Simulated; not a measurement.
# IrMn3N, PBE: a self-consistent calculation at fixed positions

Program: an electronic-structure code (development build), plane waves with its own PAW datasets. The cell is a known structure type with other elements put in, then strained and with its atoms displaced. It was generated, and needn't be a real material.

## Input

Lengths are in Å, energies in eV and positions fractional. Keys for the starting density, mixing and convergence are left out.

```yaml
crystal:
  lattice:
    - [3.849962, -0.019019, -0.064399]
    - [-0.019019, 4.02715, 0.04506]
    - [-0.064399, 0.04506, 4.139883]
  atoms:
    - { symbol: Ir, position: [0.012977, 0.012383, 0.003866] }
    - { symbol: Mn, position: [0.00144, 0.503731, 0.487729] }
    - { symbol: Mn, position: [0.504322, 0.98378, 0.498618] }
    - { symbol: Mn, position: [0.494085, 0.479967, 0.011371] }
    - { symbol: "N", position: [0.48485, 0.5124, 0.504085] }
kpoints:
  mp_grid: { grid: [5, 5, 4], shift: [0.0, 0.5, 0.0] }
magnetization:
  spin_polarized: false
scf:
  occupations: { method: methfessel_paxton, width: 0.0131 }
  lower_state_search: "off"
hamiltonian:
  pseudopotentials: { kind: paw }
  xc: pbe
basis:
  ecutwfc: 420
```

## Result

- Free energy: -24014.8324 eV per cell, -4802.9665 eV per atom (its zero depends on the PAW datasets)
- Energy extrapolated to zero smearing: -24014.8324 eV per cell
- Valence electrons: 67
- k-points at the start of the run: 51
- Spin: not polarised

Electrons near each atom are the smooth valence density's integral over a sphere (radii in Å: Ir 1.40, Mn 1.40, N 1.02). The spheres may overlap, only waves up to 11 Å⁻¹ are summed, and the values aren't ionic charges.

| Atom | Electrons |
|---|---|
| Ir 1 | 15.74 |
| Mn 2 | 14.95 |
| Mn 3 | 14.76 |
| Mn 4 | 14.62 |
| N 5 | 5.06 |

Long-wave Fourier components of the smooth valence density, as its integral over the cell times exp(-iG·r), in electrons:

| h k l | d, Å | Re | Im |
|---|---|---|---|
| 0 0 1 | 4.138 | -3.46 | -2.13 |
| 0 1 0 | 4.026 | -3.46 | -0.66 |
| 1 0 0 | 3.848 | -3.49 | -1.59 |
| 0 1 1 | 2.917 | 2.64 | -2.49 |
| 1 0 -1 | 2.864 | 2.57 | -0.74 |
| 0 1 -1 | 2.854 | 2.68 | -4.64 |
| 1 -1 0 | 2.795 | 2.36 | 0.79 |
| 1 0 1 | 2.774 | 2.29 | -1.26 |
| 1 1 0 | 2.769 | 2.10 | -0.22 |
| 1 -1 -1 | 2.358 | 30.8 | -2.28 |
| 1 1 -1 | 2.310 | 29.8 | 0.55 |
| 1 1 1 | 2.293 | 29.8 | 0.59 |
| 1 -1 1 | 2.276 | 29.5 | -2.19 |
| 0 0 2 | 2.069 | 31.2 | -0.20 |

This state isn't known to be the ground state.
